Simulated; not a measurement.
# Eu3Ga8, PBE: a self-consistent calculation at fixed positions

Program: an electronic-structure code (development build), plane waves with its own PAW datasets. The cell is strained, with displaced atoms. It was generated, and needn't be a real material.

## Input

Lengths are in Å, energies in eV and positions fractional. Keys for the starting density, mixing and convergence are left out.

```yaml
crystal:
  lattice:
    - [-0.020034, 4.386631, 0.013675]
    - [4.407737, -0.020061, 0.010453]
    - [2.163071, 2.142962, -13.37201]
  atoms:
    - { symbol: Eu, position: [0.984499, 0.002915, 0.986444] }
    - { symbol: Ga, position: [0.058122, 0.574317, 0.79992] }
    - { symbol: Ga, position: [0.915671, 0.359505, 0.186569] }
    - { symbol: Eu, position: [0.381503, 0.793835, 0.287197] }
    - { symbol: Eu, position: [0.680389, 0.130782, 0.710905] }
    - { symbol: Ga, position: [0.484718, 0.386018, 0.086256] }
    - { symbol: Ga, position: [0.509352, 0.58575, 0.899092] }
    - { symbol: Ga, position: [0.204419, 0.730425, 0.625512] }
    - { symbol: Ga, position: [0.834045, 0.299156, 0.403288] }
    - { symbol: Ga, position: [0.215123, 0.270584, 0.487447] }
    - { symbol: Ga, position: [0.688773, 0.710144, 0.496536] }
kpoints:
  mp_grid: { grid: [4, 4, 2], shift: [0.0, 0.5, 0.5] }
magnetization:
  spin_polarized: false
scf:
  occupations: { method: fermi_dirac }
  lower_state_search: "off"
hamiltonian:
  pseudopotentials: { kind: paw }
  xc: pbe
basis:
  ecutwfc: 420
```

## Result

- Free energy: -56547.7438 eV per cell, -5140.7040 eV per atom (its zero depends on the PAW datasets)
- Energy extrapolated to zero smearing: -56546.3924 eV per cell
- Valence electrons: 155
- k-points at the start of the run: 16
- Spin: not polarised

Electrons near each atom are the smooth valence density's integral over a sphere (radii in Å: Eu 1.40, Ga 1.40). The spheres may overlap, only waves up to 11 Å⁻¹ are summed, and the values aren't ionic charges.

| Atom | Electrons |
|---|---|
| Eu 1 | 14.66 |
| Ga 2 | 12.18 |
| Ga 3 | 11.96 |
| Eu 4 | 14.65 |
| Eu 5 | 14.71 |
| Ga 6 | 12.07 |
| Ga 7 | 12.08 |
| Ga 8 | 12.08 |
| Ga 9 | 12.29 |
| Ga 10 | 12.14 |
| Ga 11 | 12.03 |

Long-wave Fourier components of the smooth valence density, as its integral over the cell times exp(-iG·r), in electrons:

| h k l | d, Å | Re | Im |
|---|---|---|---|
| 0 0 1 | 13.384 | -6.20 | 3.19 |
| 0 0 2 | 6.692 | 7.20 | 3.14 |
| 0 0 3 | 4.461 | -5.00 | -5.66 |
| 0 1 0 | 4.352 | -17.9 | -2.19 |
| 0 1 1 | 4.346 | -15.2 | 0.02 |
| 1 0 0 | 4.333 | 2.62 | 3.72 |
| 1 0 1 | 4.324 | 0.23 | 5.11 |
| 0 1 -1 | 3.959 | 9.76 | -5.70 |
| 1 0 -1 | 3.946 | -1.43 | -2.72 |
| 0 1 2 | 3.944 | -5.45 | -10.8 |
| 1 0 2 | 3.927 | -2.54 | 1.76 |
| 0 1 -2 | 3.411 | 9.44 | -1.29 |
| 1 0 -2 | 3.403 | 5.08 | -0.34 |
| 0 1 3 | 3.395 | -1.85 | 12.2 |

This state isn't known to be the ground state.
